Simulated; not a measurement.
# O2F4Sn4C, PBE with spin-orbit coupling: a self-consistent calculation at fixed positions

Program: an electronic-structure code (development build), plane waves with its own PAW datasets. The cell is a crystal's, with a point defect. It was generated, and needn't be a real material.

## Input

Lengths are in Å, energies in eV and positions fractional. Keys for the starting density, mixing and convergence are left out.

```yaml
crystal:
  lattice:
    - [4.659591, 4.023593, 0.022636]
    - [4.84219, -4.233776, -0.162409]
    - [0.788395, -0.130925, -5.029669]
  atoms:
    - { symbol: O, position: [0.454694, 0.337484, 0.717379] }
    - { symbol: O, position: [0.622502, 0.616475, 0.309456] }
    - { symbol: F, position: [0.850999, 0.485662, 0.797659] }
    - { symbol: F, position: [0.553856, 0.148903, 0.207682] }
    - { symbol: F, position: [0.132755, 0.490463, 0.209911] }
    - { symbol: F, position: [0.529488, 0.819258, 0.873629] }
    - { symbol: Sn, position: [0.312, 0.698405, 0.517424] }
    - { symbol: Sn, position: [0.698208, 0.320765, 0.538805] }
    - { symbol: Sn, position: [0.230724, 0.219994, 0.930204] }
    - { symbol: Sn, position: [0.764267, 0.762016, 0.02449] }
    - { symbol: C, position: [0.776265, 0.887466, 0.494537] }
kpoints:
  mp_grid: { grid: [3, 3, 4], shift: [0.5, 0.5, 0.0] }
magnetization:
  noncollinear: true
  spin_orbit: true
scf:
  occupations: { method: gaussian, width: 0.0332 }
hamiltonian:
  pseudopotentials: { kind: paw_fr }
  xc: pbe
basis:
  ecutwfc: 420
```

## Result

- Free energy: -28713.6067 eV per cell, -2610.3279 eV per atom (its zero depends on the PAW datasets)
- Energy extrapolated to zero smearing: -28713.6051 eV per cell
- Valence electrons: 100
- k-points at the start of the run: 19
- Spin: spinor wavefunctions, with every site's spin moment under 0.01 μB

Electrons near each atom are the smooth valence density's integral over a sphere (radii in Å: O 0.95, F 0.96, Sn 1.40, C 1.06). The spheres may overlap, only waves up to 11 Å⁻¹ are summed, and the values aren't ionic charges.

| Atom | Electrons |
|---|---|
| O 1 | 6.06 |
| O 2 | 5.86 |
| F 3 | 6.70 |
| F 4 | 6.64 |
| F 5 | 6.63 |
| F 6 | 6.94 |
| Sn 7 | 11.99 |
| Sn 8 | 13.07 |
| Sn 9 | 12.35 |
| Sn 10 | 13.47 |
| C 11 | 3.08 |

Long-wave Fourier components of the smooth valence density, as its integral over the cell times exp(-iG·r), in electrons:

| h k l | d, Å | Re | Im |
|---|---|---|---|
| 0 1 0 | 6.302 | -16.6 | 1.59 |
| 1 0 0 | 6.079 | -18.8 | 10.1 |
| 0 0 1 | 5.014 | 2.58 | 5.11 |
| 1 1 0 | 4.680 | -12.6 | -0.77 |
| 0 1 1 | 4.239 | 14.9 | -0.98 |
| 1 -1 0 | 4.123 | 1.99 | -0.37 |
| 1 0 1 | 4.021 | 8.30 | -2.85 |
| 1 1 1 | 3.750 | -29.2 | -0.83 |
| 1 0 -1 | 3.731 | 5.53 | 0.03 |
| 0 1 -1 | 3.670 | 3.12 | 1.73 |
| 1 -1 -1 | 3.256 | 15.0 | -0.99 |
| 1 1 -1 | 3.166 | -45.5 | -5.08 |
| 0 2 0 | 3.151 | -23.7 | 2.08 |
| 1 -1 1 | 3.117 | 25.0 | 3.96 |

A later search on this cell and these settings reached a state 9.9 meV per atom lower, so the state above isn't the ground state.
